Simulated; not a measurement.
# NbCrF6, PBE: a self-consistent calculation at fixed positions

Program: an electronic-structure code (development build), plane waves with its own PAW datasets. The cell is strained, with displaced atoms. It was generated, and needn't be a real material.

## Input

Lengths are in Å, energies in eV and positions fractional. Keys for the starting density, mixing and convergence are left out.

```yaml
crystal:
  lattice:
    - [-0.059093, 5.543173, 0.180083]
    - [5.439421, -0.059093, 0.16849]
    - [2.561627, 2.604659, -4.223986]
  atoms:
    - { symbol: Nb, position: [0.001125, 0.013828, 0.985001] }
    - { symbol: Cr, position: [0.483635, 0.511144, 0.01042] }
    - { symbol: F, position: [0.214311, 0.23558, 0.00304] }
    - { symbol: F, position: [0.277579, 0.751102, 0.980228] }
    - { symbol: F, position: [0.749212, 0.746749, 0.986344] }
    - { symbol: F, position: [0.748463, 0.238124, 0.002206] }
    - { symbol: F, position: [0.22536, 0.191453, 0.551306] }
    - { symbol: F, position: [0.782314, 0.769777, 0.458938] }
kpoints:
  mp_grid: { grid: [4, 4, 4], shift: [0.5, 0.5, 0.0] }
magnetization:
  spin_polarized: false
scf:
  occupations: { method: fermi_dirac }
  lower_state_search: "off"
hamiltonian:
  pseudopotentials: { kind: paw }
  xc: pbe
basis:
  ecutwfc: 420
```

## Result

- Free energy: -12781.7040 eV per cell, -1597.7130 eV per atom (its zero depends on the PAW datasets)
- Energy extrapolated to zero smearing: -12781.5715 eV per cell
- Valence electrons: 69
- k-points at the start of the run: 32
- Spin: not polarised

Electrons near each atom are the smooth valence density's integral over a sphere (radii in Å: Nb 1.40, Cr 1.40, F 0.96). The spheres may overlap, only waves up to 11 Å⁻¹ are summed, and the values aren't ionic charges.

| Atom | Electrons |
|---|---|
| Nb 1 | 12.44 |
| Cr 2 | 13.86 |
| F 3 | 6.87 |
| F 4 | 6.79 |
| F 5 | 6.79 |
| F 6 | 6.77 |
| F 7 | 6.73 |
| F 8 | 6.68 |

Long-wave Fourier components of the smooth valence density, as its integral over the cell times exp(-iG·r), in electrons:

| h k l | d, Å | Re | Im |
|---|---|---|---|
| 1 0 0 | 4.823 | 0.49 | -0.95 |
| 0 1 0 | 4.749 | 1.97 | 0.54 |
| 1 0 1 | 4.549 | -0.34 | 0.39 |
| 0 1 1 | 4.496 | -2.07 | 1.60 |
| 0 0 1 | 4.385 | 32.9 | 1.60 |
| 1 -1 0 | 3.924 | 31.0 | 2.85 |
| 1 1 1 | 3.830 | 31.1 | -1.91 |
| 1 1 0 | 3.019 | 6.29 | -3.68 |
| 1 -1 -1 | 2.927 | 5.09 | 5.42 |
| 1 -1 1 | 2.922 | 5.54 | 5.60 |
| 2 0 1 | 2.767 | 5.02 | -0.64 |
| 1 1 2 | 2.767 | 4.87 | -2.46 |
| 0 2 1 | 2.716 | 3.96 | -2.95 |
| 1 0 -1 | 2.657 | -7.35 | -1.75 |

This state isn't known to be the ground state.
